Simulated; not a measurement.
# Cd2Cl2O2H2, PBE: a self-consistent calculation at fixed positions

Program: an electronic-structure code (development build), plane waves with its own PAW datasets. The cell matches entry 1010263 of the Crystallography Open Database, at 0.985 times its volume per atom.

## Input

Lengths are in Å, energies in eV and positions fractional. Keys for the starting density, mixing and convergence are left out.

```yaml
crystal:
  lattice:
    - [1.820628, 3.153417, 0.0]
    - [-1.820628, 3.153417, 0.0]
    - [0.0, 0.0, 10.217402]
  atoms:
    - { symbol: Cd, position: [0.3333, 0.3334, 0.0] }
    - { symbol: Cd, position: [0.6666, 0.6667, 0.5] }
    - { symbol: Cl, position: [0.3333, 0.3334, 0.337] }
    - { symbol: Cl, position: [0.6666, 0.6667, 0.837] }
    - { symbol: O, position: [0.0, 0.0, 0.1] }
    - { symbol: O, position: [0.0, 0.0, 0.6] }
    - { symbol: H, position: [0.0, 0.0, 0.0] }
    - { symbol: H, position: [0.0, 0.0, 0.5] }
kpoints:
  mp_grid: { grid: [6, 6, 2], shift: [0.0, 0.0, 0.0] }
magnetization:
  spin_polarized: false
scf:
  occupations: { method: fermi_dirac }
  lower_state_search: "off"
hamiltonian:
  pseudopotentials: { kind: paw }
  xc: pbe
basis:
  ecutwfc: 420
```

## Result

- Free energy: -19835.3383 eV per cell, -2479.4173 eV per atom (its zero depends on the PAW datasets)
- Energy extrapolated to zero smearing: -19835.3383 eV per cell
- Valence electrons: 68
- k-points at the start of the run: 26
- Spin: not polarised

Electrons near each atom are the smooth valence density's integral over a sphere (radii in Å: Cd 1.40, Cl 1.28, O 0.95, H 0.66). The spheres may overlap, only waves up to 11 Å⁻¹ are summed, and the values aren't ionic charges.

| Atom | Electrons |
|---|---|
| Cd 1 | 18.69 |
| Cd 2 | 18.69 |
| Cl 3 | 6.20 |
| Cl 4 | 6.20 |
| O 5 | 5.71 |
| O 6 | 5.71 |
| H 7 | 0.99 |
| H 8 | 0.99 |

Long-wave Fourier components of the smooth valence density, as its integral over the cell times exp(-iG·r), in electrons:

| h k l | d, Å | Re | Im |
|---|---|---|---|
| 0 0 2 | 5.109 | 33.8 | -0.62 |
| 0 1 0 | 3.153 | -7.28 | 0.01 |
| 1 0 0 | 3.153 | -7.28 | -0.01 |
| 1 1 0 | 3.153 | -7.27 | 0.00 |
| 0 1 1 | 3.013 | -5.17 | -20.1 |
| 0 1 -1 | 3.013 | 5.16 | -20.1 |
| 1 0 1 | 3.013 | -5.16 | -20.1 |
| 1 0 -1 | 3.013 | 5.17 | -20.1 |
| 1 1 1 | 3.013 | 5.17 | 20.1 |
| 1 1 -1 | 3.013 | -5.17 | 20.1 |
| 0 1 2 | 2.683 | -7.57 | -10.5 |
| 0 1 -2 | 2.683 | -7.57 | 10.5 |
| 1 0 2 | 2.683 | -7.57 | -10.5 |
| 1 0 -2 | 2.683 | -7.57 | 10.5 |

This state isn't known to be the ground state.
